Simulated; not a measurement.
# F6KPbCs2, PBE: a self-consistent calculation at fixed positions

Program: an electronic-structure code (development build), plane waves with its own PAW datasets. The cell is a known structure type with other elements put in, then strained and with its atoms displaced. It was generated, and needn't be a real material.

## Input

Lengths are in Å, energies in eV and positions fractional. Keys for the starting density, mixing and convergence are left out.

```yaml
crystal:
  lattice:
    - [0.026209, 4.955549, 4.849224]
    - [4.699242, 0.033195, 4.842238]
    - [4.745774, 4.995095, -0.013337]
  atoms:
    - { symbol: F, position: [0.766304, 0.225516, 0.259448] }
    - { symbol: F, position: [0.22383, 0.769893, 0.251164] }
    - { symbol: F, position: [0.240748, 0.738269, 0.778279] }
    - { symbol: F, position: [0.749104, 0.230939, 0.781897] }
    - { symbol: F, position: [0.280984, 0.212671, 0.746769] }
    - { symbol: F, position: [0.775795, 0.77335, 0.228178] }
    - { symbol: K, position: [0.50003, 0.498184, 0.491562] }
    - { symbol: Pb, position: [0.00323, 0.015665, 0.991119] }
    - { symbol: Cs, position: [0.2383, 0.253655, 0.264835] }
    - { symbol: Cs, position: [0.740989, 0.768643, 0.724632] }
kpoints:
  mp_grid: { grid: [3, 3, 3], shift: [0.5, 0.0, 0.0] }
magnetization:
  spin_polarized: false
scf:
  occupations: { method: fermi_dirac, width: 0.089 }
  lower_state_search: "off"
hamiltonian:
  pseudopotentials: { kind: paw }
  xc: pbe
basis:
  ecutwfc: 420
```

## Result

- Free energy: -29644.1891 eV per cell, -2964.4189 eV per atom (its zero depends on the PAW datasets)
- Energy extrapolated to zero smearing: -29644.1323 eV per cell
- Valence electrons: 83
- k-points at the start of the run: 14
- Spin: not polarised

Electrons near each atom are the smooth valence density's integral over a sphere (radii in Å: F 0.96, K 1.40, Pb 1.40, Cs 1.40). The spheres may overlap, only waves up to 11 Å⁻¹ are summed, and the values aren't ionic charges.

| Atom | Electrons |
|---|---|
| F 1 | 6.66 |
| F 2 | 6.64 |
| F 3 | 6.64 |
| F 4 | 6.64 |
| F 5 | 6.65 |
| F 6 | 6.65 |
| K 7 | 7.92 |
| Pb 8 | 11.82 |
| Cs 9 | 6.68 |
| Cs 10 | 6.68 |

Long-wave Fourier components of the smooth valence density, as its integral over the cell times exp(-iG·r), in electrons:

| h k l | d, Å | Re | Im |
|---|---|---|---|
| 0 0 1 | 5.624 | 5.05 | 0.01 |
| 1 1 1 | 5.603 | 7.17 | -1.25 |
| 1 0 0 | 5.563 | 5.78 | -0.13 |
| 0 1 0 | 5.551 | 8.99 | -0.99 |
| 1 0 1 | 4.958 | 19.2 | -3.29 |
| 1 1 0 | 4.852 | 19.2 | 2.90 |
| 0 1 1 | 4.709 | 18.8 | 0.66 |
| 0 1 -1 | 3.470 | 10.2 | -0.37 |
| 2 1 1 | 3.466 | 10.4 | 1.78 |
| 1 1 2 | 3.440 | 10.0 | 4.52 |
| 1 -1 0 | 3.389 | 9.47 | -0.38 |
| 1 0 -1 | 3.386 | 9.86 | 3.37 |
| 1 2 1 | 3.372 | 10.0 | -2.40 |
| 1 0 2 | 2.984 | 2.66 | 0.57 |

This state isn't known to be the ground state.
